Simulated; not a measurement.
# KMgF7V2, r2SCAN: a self-consistent calculation at fixed positions

Program: an electronic-structure code (development build), plane waves with its own PAW datasets. The cell is a stack of two films. It was generated, and needn't be a real material.

## Input

Lengths are in Å, energies in eV and positions fractional. Keys for the starting density, mixing and convergence are left out.

```yaml
crystal:
  lattice:
    - [4.436892, 0.022445, 0.013054]
    - [-0.026664, -5.244236, 0.052066]
    - [0.018632, -0.062556, 6.392264]
  atoms:
    - { symbol: K, position: [0.498159, 0.591532, 0.329453] }
    - { symbol: Mg, position: [0.992552, 0.096771, 0.327029] }
    - { symbol: F, position: [0.000789, 0.852119, 0.113831] }
    - { symbol: F, position: [0.986361, 0.335239, 0.106695] }
    - { symbol: F, position: [0.508762, 0.09591, 0.33735] }
    - { symbol: F, position: [0.757517, 0.286253, 0.861298] }
    - { symbol: F, position: [0.274705, 0.169958, 0.606585] }
    - { symbol: F, position: [0.160232, 0.676081, 0.85974] }
    - { symbol: F, position: [0.66144, 0.784241, 0.598993] }
    - { symbol: V, position: [0.476959, 0.981892, 0.861005], spin: 2.0 }
    - { symbol: V, position: [0.965409, 0.479077, 0.599808], spin: 2.0 }
kpoints:
  mp_grid: { grid: [4, 4, 3], shift: [0.0, 0.0, 0.0] }
magnetization:
  spin_polarized: true
scf:
  occupations: { method: fermi_dirac, width: 0.0319 }
hamiltonian:
  pseudopotentials: { kind: paw }
  xc: r2scan
basis:
  ecutwfc: 500
```

## Result

- Free energy: -14976.0719 eV per cell, -1361.4611 eV per atom (its zero depends on the PAW datasets)
- Energy extrapolated to zero smearing: -14976.0703 eV per cell
- Valence electrons: 94
- k-points at the start of the run: 26
- Spin: collinear
- Total spin moment of the cell: about 6.0 μB

Electrons near each atom are the smooth valence density's integral over a sphere (radii in Å: K 1.40, Mg 1.40, F 0.96, V 1.40). The spheres may overlap, only waves up to 11 Å⁻¹ are summed, and the values aren't ionic charges. The spin moments are the program's own, from other spheres that don't overlap.

| Atom | Electrons | Spin moment, μB |
|---|---|---|
| K 1 | 8.00 | 0.01 |
| Mg 2 | 9.64 | 0.01 |
| F 3 | 6.74 | 0.00 |
| F 4 | 6.74 | -0.01 |
| F 5 | 6.75 | 0.00 |
| F 6 | 6.73 | -0.01 |
| F 7 | 6.76 | 0.02 |
| F 8 | 6.71 | -0.01 |
| F 9 | 6.77 | 0.01 |
| V 10 | 11.81 | 2.18 |
| V 11 | 11.91 | 2.30 |

Long-wave Fourier components of the smooth valence density, as its integral over the cell times exp(-iG·r), in electrons:

| h k l | d, Å | Re | Im |
|---|---|---|---|
| 0 0 1 | 6.391 | -4.75 | 4.88 |
| 0 1 0 | 5.243 | 7.07 | -5.24 |
| 1 0 0 | 4.437 | 7.19 | 2.00 |
| 0 1 1 | 4.093 | 1.08 | -2.22 |
| 0 1 -1 | 4.015 | 9.11 | 7.43 |
| 1 0 1 | 3.655 | 4.86 | -6.95 |
| 1 0 -1 | 3.634 | 3.34 | 4.31 |
| 1 -1 0 | 3.404 | -15.0 | 2.52 |
| 1 1 0 | 3.370 | -12.1 | -9.72 |
| 0 0 2 | 3.196 | -5.70 | 4.71 |
| 1 -1 -1 | 3.015 | -19.8 | 16.7 |
| 1 1 1 | 3.002 | 13.0 | -9.86 |
| 1 -1 1 | 2.994 | -9.01 | -22.1 |
| 1 1 -1 | 2.960 | 12.9 | 23.2 |

This state isn't known to be the ground state.
